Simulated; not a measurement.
# Sc2Pt2, r2SCAN: a self-consistent calculation at fixed positions

Program: an electronic-structure code (development build), plane waves with its own PAW datasets. The cell is disordered. It was generated, and needn't be a real material.

## Input

Lengths are in Å, energies in eV and positions fractional. Keys for the starting density, mixing and convergence are left out.

```yaml
crystal:
  lattice:
    - [4.722153, -0.441916, -0.46691]
    - [-0.613577, 4.135599, -0.009441]
    - [-0.017389, 0.17521, 4.073441]
  atoms:
    - { symbol: Sc, position: [0.969826, 0.018967, 0.791561] }
    - { symbol: Sc, position: [0.098468, 0.485714, 0.259782] }
    - { symbol: Pt, position: [0.65918, 0.729271, 0.2854] }
    - { symbol: Pt, position: [0.409067, 0.777224, 0.76555] }
kpoints:
  mp_grid: { grid: [4, 5, 5], shift: [0.0, 0.0, 0.0] }
magnetization:
  spin_polarized: false
scf:
  occupations: { method: fermi_dirac }
  lower_state_search: "off"
hamiltonian:
  pseudopotentials: { kind: paw }
  xc: r2scan
basis:
  ecutwfc: 500
```

## Result

- Free energy: -29355.2163 eV per cell, -7338.8041 eV per atom (its zero depends on the PAW datasets)
- Energy extrapolated to zero smearing: -29355.1723 eV per cell
- Valence electrons: 58
- k-points at the start of the run: 51
- Spin: not polarised

Electrons near each atom are the smooth valence density's integral over a sphere (radii in Å: Sc 1.40, Pt 1.40). The spheres may overlap, only waves up to 11 Å⁻¹ are summed, and the values aren't ionic charges.

| Atom | Electrons |
|---|---|
| Sc 1 | 9.90 |
| Sc 2 | 9.89 |
| Pt 3 | 17.48 |
| Pt 4 | 17.48 |

Long-wave Fourier components of the smooth valence density, as its integral over the cell times exp(-iG·r), in electrons:

| h k l | d, Å | Re | Im |
|---|---|---|---|
| 1 0 0 | 4.607 | -4.91 | 1.07 |
| 0 1 0 | 4.061 | 0.53 | 25.3 |
| 0 0 1 | 4.054 | -0.17 | 0.03 |
| 1 -1 0 | 3.477 | 4.12 | 20.8 |
| 1 0 -1 | 3.205 | -8.96 | 0.49 |
| 1 0 1 | 2.904 | 11.4 | -4.47 |
| 0 1 1 | 2.893 | 2.42 | 13.6 |
| 0 1 -1 | 2.846 | 2.36 | -16.2 |
| 1 -1 -1 | 2.763 | 0.15 | 5.69 |
| 1 1 0 | 2.744 | -2.85 | -11.8 |
| 1 -1 1 | 2.530 | -1.76 | -4.96 |
| 1 1 -1 | 2.325 | -1.28 | -17.9 |
| 2 0 0 | 2.304 | 5.94 | -2.72 |
| 2 -1 0 | 2.241 | 4.00 | 9.13 |

This state isn't known to be the ground state.
